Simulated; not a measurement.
# FeN, r2SCAN0: a self-consistent calculation at fixed positions

Program: an electronic-structure code (development build), plane waves with its own PAW datasets. The cell is a known structure type with other elements put in, at an estimated volume. It was generated, and needn't be a real material.

## Input

Lengths are in Å, energies in eV and positions fractional. Keys for the starting density, mixing and convergence are left out.

```yaml
crystal:
  lattice:
    - [0.0, 2.080612, 2.080612]
    - [2.080612, 0.0, 2.080612]
    - [2.080612, 2.080612, 0.0]
  atoms:
    - { symbol: Fe, position: [0.0, 0.0, 0.0], spin: 4.0 }
    - { symbol: "N", position: [0.5, 0.5, 0.5] }
kpoints:
  mp_grid: { grid: [5, 5, 5], shift: [0, 0, 0] }
magnetization:
  spin_polarized: true
scf:
  occupations: { method: fermi_dirac }
  lower_state_search: full
hamiltonian:
  pseudopotentials: { kind: paw }
  xc: r2scan0
basis:
  ecutwfc: 500
```

## Result

The hybrid ran on the mesh above. Its free energy and density were then corrected to a 7×7×7 mesh, by adding the change that an r2SCAN run showed between the two meshes.

- Free energy: -4868.4144 eV per cell, -2434.2072 eV per atom (its zero depends on the PAW datasets)
- Valence electrons: 21
- Spin: collinear
- Total spin moment of the cell: about 4.5 μB

Electrons near each atom are the smooth valence density's integral over a sphere (radii in Å: Fe 1.40, N 1.02). The spheres may overlap, only waves up to 11 Å⁻¹ are summed, and the values aren't ionic charges. The spin moments are the program's own, from other spheres that don't overlap.

| Atom | Electrons | Spin moment, μB |
|---|---|---|
| Fe 1 | 15.91 | 4.02 |
| N 2 | 5.10 | 0.63 |

Long-wave Fourier components of the smooth valence density, as its integral over the cell times exp(-iG·r), in electrons:

| h k l | d, Å | Re | Im |
|---|---|---|---|
| 0 0 1 | 2.402 | 6.93 | 0.00 |
| 0 1 0 | 2.402 | 6.92 | 0.00 |
| 1 0 0 | 2.402 | 6.93 | 0.00 |
| 1 1 1 | 2.402 | 6.92 | 0.00 |
| 0 1 1 | 2.081 | 10.9 | 0.00 |
| 1 0 1 | 2.081 | 10.9 | 0.00 |
| 1 1 0 | 2.081 | 10.9 | 0.00 |
| 0 1 -1 | 1.471 | 6.75 | 0.00 |
| 1 0 -1 | 1.471 | 6.75 | 0.00 |
| 1 1 2 | 1.471 | 6.75 | 0.00 |
| 1 2 1 | 1.471 | 6.76 | 0.00 |
| 1 -1 0 | 1.471 | 6.75 | 0.00 |
| 2 1 1 | 1.471 | 6.75 | 0.00 |
| 0 1 2 | 1.255 | 3.90 | 0.00 |

This state isn't known to be the ground state. A hybrid can settle in a wrong state on a partly filled d or f shell, so these values are doubtful.
